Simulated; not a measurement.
# F2Eu2Cu2S2, PBE: a self-consistent calculation at fixed positions

Program: an electronic-structure code (development build), plane waves with its own PAW datasets. The cell is disordered. It was generated, and needn't be a real material.

## Input

Lengths are in Å, energies in eV and positions fractional. Keys for the starting density, mixing and convergence are left out.

```yaml
crystal:
  lattice:
    - [4.569557, -1.147682, 0.487481]
    - [-0.221163, 5.400582, 0.374145]
    - [0.423649, -0.89837, 5.545947]
  atoms:
    - { symbol: F, position: [0.21888, 0.897068, 0.701343] }
    - { symbol: F, position: [0.509952, 0.125262, 0.740631] }
    - { symbol: Eu, position: [0.152628, 0.1799, 0.109083] }
    - { symbol: Eu, position: [0.540167, 0.775418, 0.979632] }
    - { symbol: Cu, position: [0.856367, 0.68413, 0.347151] }
    - { symbol: Cu, position: [0.982151, 0.518704, 0.843039] }
    - { symbol: S, position: [0.37158, 0.436071, 0.533195] }
    - { symbol: S, position: [0.823046, 0.289721, 0.515682] }
kpoints:
  mp_grid: { grid: [4, 4, 3], shift: [0.5, 0.5, 0.0] }
magnetization:
  spin_polarized: false
scf:
  occupations: { method: fermi_dirac }
  lower_state_search: "off"
hamiltonian:
  pseudopotentials: { kind: paw }
  xc: pbe
basis:
  ecutwfc: 420
```

## Result

- Free energy: -34187.4932 eV per cell, -4273.4367 eV per atom (its zero depends on the PAW datasets)
- Energy extrapolated to zero smearing: -34186.7130 eV per cell
- Valence electrons: 98
- k-points at the start of the run: 24
- Spin: not polarised

Electrons near each atom are the smooth valence density's integral over a sphere (radii in Å: F 0.96, Eu 1.40, Cu 1.40, S 1.32). The spheres may overlap, only waves up to 11 Å⁻¹ are summed, and the values aren't ionic charges.

| Atom | Electrons |
|---|---|
| F 1 | 6.73 |
| F 2 | 6.84 |
| Eu 3 | 14.89 |
| Eu 4 | 14.81 |
| Cu 5 | 18.43 |
| Cu 6 | 18.72 |
| S 7 | 5.38 |
| S 8 | 5.64 |

Long-wave Fourier components of the smooth valence density, as its integral over the cell times exp(-iG·r), in electrons:

| h k l | d, Å | Re | Im |
|---|---|---|---|
| 0 0 1 | 5.502 | 12.5 | 7.20 |
| 0 1 0 | 5.207 | -11.8 | 12.1 |
| 1 0 0 | 4.468 | 16.1 | 2.60 |
| 1 -1 0 | 3.936 | -2.70 | -11.4 |
| 0 1 -1 | 3.856 | -0.78 | 2.76 |
| 1 0 1 | 3.856 | 6.01 | -15.3 |
| 0 1 1 | 3.712 | 6.44 | -3.00 |
| 1 -1 1 | 3.557 | -1.96 | -13.9 |
| 1 0 -1 | 3.178 | -9.45 | -3.42 |
| 1 1 0 | 3.023 | -34.0 | -12.5 |
| 1 -1 -1 | 2.935 | -2.60 | 45.2 |
| 1 1 1 | 2.782 | -12.3 | -13.4 |
| 0 0 2 | 2.751 | -5.00 | 14.6 |
| 0 2 0 | 2.604 | -8.30 | -14.7 |

This state isn't known to be the ground state.
